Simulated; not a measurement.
# PdH3Eu, r2SCAN: a self-consistent calculation at fixed positions

Program: an electronic-structure code (development build), plane waves with its own PAW datasets. The cell is a slab in vacuum. It was generated, and needn't be a real material.

## Input

Lengths are in Å, energies in eV and positions fractional. Keys for the starting density, mixing and convergence are left out.

```yaml
crystal:
  lattice:
    - [3.815046, 0.0, 0.0]
    - [-0.035158, -3.812533, 0.0]
    - [0.0, 0.0, 16.780524]
  atoms:
    - { symbol: Pd, position: [0.972808, 0.011645, 0.170776], spin: 1.0 }
    - { symbol: H, position: [0.982556, 0.983678, 0.055432] }
    - { symbol: H, position: [0.98536, 0.456054, 0.168685] }
    - { symbol: H, position: [0.446854, 0.00777, 0.16913] }
    - { symbol: Eu, position: [0.510898, 0.484945, 0.057111], spin: -7.0 }
kpoints:
  mp_grid: { grid: [5, 5, 1], shift: [0.0, 0.5, 0.0] }
magnetization:
  spin_polarized: true
scf:
  occupations: { method: cold, width: 0.0185 }
hamiltonian:
  pseudopotentials: { kind: paw }
  xc: r2scan
basis:
  ecutwfc: 500
```

## Result

- Free energy: -15814.4680 eV per cell, -3162.8936 eV per atom (its zero depends on the PAW datasets)
- Energy extrapolated to zero smearing: -15814.4680 eV per cell
- Valence electrons: 38
- k-points at the start of the run: 13
- Spin: collinear
- Total spin moment of the cell: about -7.0 μB

Electrons near each atom are the smooth valence density's integral over a sphere (radii in Å: Pd 1.40, H 0.66, Eu 1.40). The spheres may overlap, only waves up to 11 Å⁻¹ are summed, and the values aren't ionic charges. The spin moments are the program's own, from other spheres that don't overlap.

| Atom | Electrons | Spin moment, μB |
|---|---|---|
| Pd 1 | 17.32 | 0.02 |
| H 2 | 0.61 | 0.03 |
| H 3 | 0.66 | 0.01 |
| H 4 | 0.63 | 0.01 |
| Eu 5 | 14.77 | -6.77 |

Long-wave Fourier components of the smooth valence density, as its integral over the cell times exp(-iG·r), in electrons:

| h k l | d, Å | Re | Im |
|---|---|---|---|
| 0 0 1 | 16.780 | 25.8 | -23.5 |
| 0 0 2 | 8.390 | 2.10 | -26.7 |
| 0 0 3 | 5.593 | -10.4 | -11.9 |
| 0 0 4 | 4.195 | -4.80 | 1.37 |
| 1 0 0 | 3.815 | 2.79 | 3.01 |
| 0 1 0 | 3.812 | 2.98 | -2.30 |
| 1 0 1 | 3.720 | -1.29 | -6.04 |
| 1 0 -1 | 3.720 | -5.58 | 9.70 |
| 0 1 1 | 3.718 | -4.83 | -9.55 |
| 0 1 -1 | 3.718 | -1.85 | 6.49 |
| 1 0 2 | 3.473 | -12.1 | -4.46 |
| 1 0 -2 | 3.473 | -16.6 | 3.57 |
| 0 1 2 | 3.471 | -16.1 | -4.18 |
| 0 1 -2 | 3.471 | -12.8 | 4.13 |

This state isn't known to be the ground state.
